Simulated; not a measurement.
# Hg2CuHf, r2SCAN: a self-consistent calculation at fixed positions

Program: an electronic-structure code (development build), plane waves with its own PAW datasets. The cell is strained, with displaced atoms. It was generated, and needn't be a real material.

## Input

Lengths are in Å, energies in eV and positions fractional. Keys for the starting density, mixing and convergence are left out.

```yaml
crystal:
  lattice:
    - [0.009233, 3.547657, 3.61728]
    - [3.613835, 0.1917, 3.434814]
    - [3.800027, 3.551382, 0.005508]
  atoms:
    - { symbol: Hg, position: [0.99695, 0.983464, 0.014116] }
    - { symbol: Hg, position: [0.731341, 0.791277, 0.737441] }
    - { symbol: Cu, position: [0.516642, 0.561273, 0.476447] }
    - { symbol: Hf, position: [0.201244, 0.340717, 0.184872] }
kpoints:
  mp_grid: { grid: [4, 5, 4], shift: [0.5, 0.0, 0.0] }
magnetization:
  spin_polarized: false
scf:
  occupations: { method: fermi_dirac }
  lower_state_search: "off"
hamiltonian:
  pseudopotentials: { kind: paw }
  xc: r2scan
basis:
  ecutwfc: 500
```

## Result

- Free energy: -50018.0590 eV per cell, -12504.5148 eV per atom (its zero depends on the PAW datasets)
- Energy extrapolated to zero smearing: -50018.0250 eV per cell
- Valence electrons: 85
- k-points at the start of the run: 40
- Spin: not polarised

Electrons near each atom are the smooth valence density's integral over a sphere (radii in Å: Hg 1.40, Cu 1.40, Hf 1.40). The spheres may overlap, only waves up to 11 Å⁻¹ are summed, and the values aren't ionic charges.

| Atom | Electrons |
|---|---|
| Hg 1 | 18.75 |
| Hg 2 | 18.54 |
| Cu 3 | 18.25 |
| Hf 4 | 23.71 |

Long-wave Fourier components of the smooth valence density, as its integral over the cell times exp(-iG·r), in electrons:

| h k l | d, Å | Re | Im |
|---|---|---|---|
| 1 1 1 | 4.187 | -3.99 | 10.9 |
| 1 0 0 | 4.169 | 3.56 | -2.16 |
| 0 0 1 | 4.163 | 6.15 | -7.16 |
| 0 1 0 | 3.890 | -7.02 | 5.35 |
| 0 1 1 | 3.694 | -3.59 | 2.24 |
| 1 1 0 | 3.516 | -4.51 | 1.35 |
| 1 0 1 | 3.446 | 1.59 | -15.4 |
| 1 0 -1 | 2.615 | 50.6 | -3.41 |
| 1 1 2 | 2.594 | 48.3 | 5.17 |
| 2 1 1 | 2.533 | 47.0 | 2.02 |
| 1 2 1 | 2.484 | 43.6 | -16.8 |
| 1 -1 0 | 2.452 | 41.7 | 17.8 |
| 0 1 -1 | 2.395 | 38.3 | -20.0 |
| 0 1 2 | 2.260 | -7.53 | 4.74 |

This state isn't known to be the ground state.
